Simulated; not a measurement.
# W2C2, PBEsol: a self-consistent calculation at fixed positions

Program: an electronic-structure code (development build), plane waves with its own PAW datasets. The cell matches entry 2102253 of the Crystallography Open Database, at 1.004 times its volume per atom.

## Input

Lengths are in Å, energies in eV and positions fractional. Keys for the starting density, mixing and convergence are left out.

```yaml
crystal:
  lattice:
    - [2.90269351, 0.0, 2.83400611]
    - [-1.45134676, 2.51380868, 0.0]
    - [2.90269351, 0.0, -2.83400611]
  atoms:
    - { symbol: W, position: [0.0, 0.0, 0.0] }
    - { symbol: W, position: [0.5, 0.0, 0.5] }
    - { symbol: C, position: [0.083335, 0.33333, 0.583335] }
    - { symbol: C, position: [0.583335, 0.33333, 0.083335] }
kpoints:
  mp_grid: { grid: [5, 7, 5], shift: [0.5, 0.5, 0.5] }
magnetization:
  spin_polarized: false
scf:
  occupations: { method: fermi_dirac }
hamiltonian:
  pseudopotentials: { kind: paw }
  xc: pbesol
basis:
  ecutwfc: 420
```

## Result

- Free energy: -21007.4718 eV per cell, -5251.8679 eV per atom (its zero depends on the PAW datasets)
- Energy extrapolated to zero smearing: -21007.4637 eV per cell
- Valence electrons: 36
- k-points at the start of the run: 54
- Spin: not polarised

Electrons near each atom are the smooth valence density's integral over a sphere (radii in Å: W 1.40, C 1.06). The spheres may overlap, only waves up to 11 Å⁻¹ are summed, and the values aren't ionic charges.

| Atom | Electrons |
|---|---|
| W 1 | 13.02 |
| W 2 | 13.02 |
| C 3 | 4.08 |
| C 4 | 4.08 |

Long-wave Fourier components of the smooth valence density, as its integral over the cell times exp(-iG·r), in electrons:

| h k l | d, Å | Re | Im |
|---|---|---|---|
| 1 0 -1 | 2.834 | 9.23 | 0.00 |
| 1 -1 1 | 2.514 | 9.70 | -3.21 |
| 0 1 0 | 2.514 | 9.70 | -3.21 |
| 1 0 1 | 2.514 | 9.70 | 3.21 |
| 0 1 -2 | 1.881 | 7.79 | -1.81 |
| 2 -1 0 | 1.881 | 7.79 | 1.81 |
| 1 -1 -1 | 1.881 | 7.79 | -1.81 |
| 1 1 -1 | 1.881 | 7.79 | 1.81 |
| 0 0 2 | 1.881 | 7.79 | -1.81 |
| 2 0 0 | 1.881 | 7.79 | -1.81 |
| 1 -2 1 | 1.451 | 4.07 | 0.00 |
| 1 1 1 | 1.451 | 4.07 | 0.00 |
| 2 -1 2 | 1.451 | 4.08 | 0.00 |
| 2 0 -2 | 1.417 | 3.68 | 0.00 |

This state isn't known to be the ground state.
